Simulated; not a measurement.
# Rb2O2Cl2H2, HSE06: a self-consistent calculation at fixed positions

Program: an electronic-structure code (development build), plane waves with its own PAW datasets. The cell is a known structure type with other elements put in, at an estimated volume. It was generated, and needn't be a real material.

## Input

Lengths are in Å, energies in eV and positions fractional. Keys for the starting density, mixing and convergence are left out.

```yaml
crystal:
  lattice:
    - [3.979342, 0.0, 0.0]
    - [-1.989671, 3.446211, 0.0]
    - [0.0, 0.0, 11.108562]
  atoms:
    - { symbol: Rb, position: [0.3333, 0.6667, 0.00791] }
    - { symbol: Rb, position: [0.6666, 0.3333, 0.50791] }
    - { symbol: O, position: [0.0, 0.0, 0.0892] }
    - { symbol: O, position: [0.0, 0.0, 0.5892] }
    - { symbol: Cl, position: [0.3333, 0.6667, 0.3433] }
    - { symbol: Cl, position: [0.6666, 0.3333, 0.8433] }
    - { symbol: H, position: [0.0, 0.0, 0.18] }
    - { symbol: H, position: [0.0, 0.0, 0.68] }
kpoints:
  mp_grid: { grid: [3, 3, 1], shift: [0, 0, 0] }
magnetization:
  spin_polarized: false
scf:
  occupations: { method: fermi_dirac, width: 0.0217 }
hamiltonian:
  pseudopotentials: { kind: paw }
  xc: hse06
basis:
  ecutwfc: 420
```

## Result

The hybrid ran on the mesh above. Its free energy and density were then corrected to a 5×5×2 mesh, by adding the change that a PBE run showed between the two meshes.

- Free energy: -9864.6546 eV per cell, -1233.0818 eV per atom (its zero depends on the PAW datasets)
- Valence electrons: 46
- k-points at the start of the run: 4
- Spin: not polarised

Electrons near each atom are the smooth valence density's integral over a sphere (radii in Å: Rb 1.40, O 0.95, Cl 1.28, H 0.66). The spheres may overlap, only waves up to 11 Å⁻¹ are summed, and the values aren't ionic charges.

| Atom | Electrons |
|---|---|
| Rb 1 | 7.60 |
| Rb 2 | 7.60 |
| O 3 | 5.69 |
| O 4 | 5.69 |
| Cl 5 | 6.12 |
| Cl 6 | 6.12 |
| H 7 | 0.95 |
| H 8 | 0.95 |

Long-wave Fourier components of the smooth valence density, as its integral over the cell times exp(-iG·r), in electrons:

| h k l | d, Å | Re | Im |
|---|---|---|---|
| 0 0 2 | 5.554 | 13.2 | -1.96 |
| 1 0 0 | 3.446 | 1.69 | 0.00 |
| 1 -1 0 | 3.446 | 1.69 | 0.00 |
| 0 1 0 | 3.446 | 1.79 | 0.00 |
| 1 0 1 | 3.292 | -6.09 | -4.35 |
| 1 0 -1 | 3.292 | 6.10 | -4.34 |
| 1 -1 1 | 3.292 | 6.09 | 4.35 |
| 1 -1 -1 | 3.292 | -6.10 | 4.34 |
| 0 1 1 | 3.292 | 6.15 | 4.29 |
| 0 1 -1 | 3.292 | -6.15 | 4.29 |
| 1 0 2 | 2.928 | 0.52 | -11.4 |
| 1 0 -2 | 2.928 | 0.52 | 11.4 |
| 1 -1 2 | 2.928 | 0.52 | -11.4 |
| 1 -1 -2 | 2.928 | 0.52 | 11.4 |

This state isn't known to be the ground state.
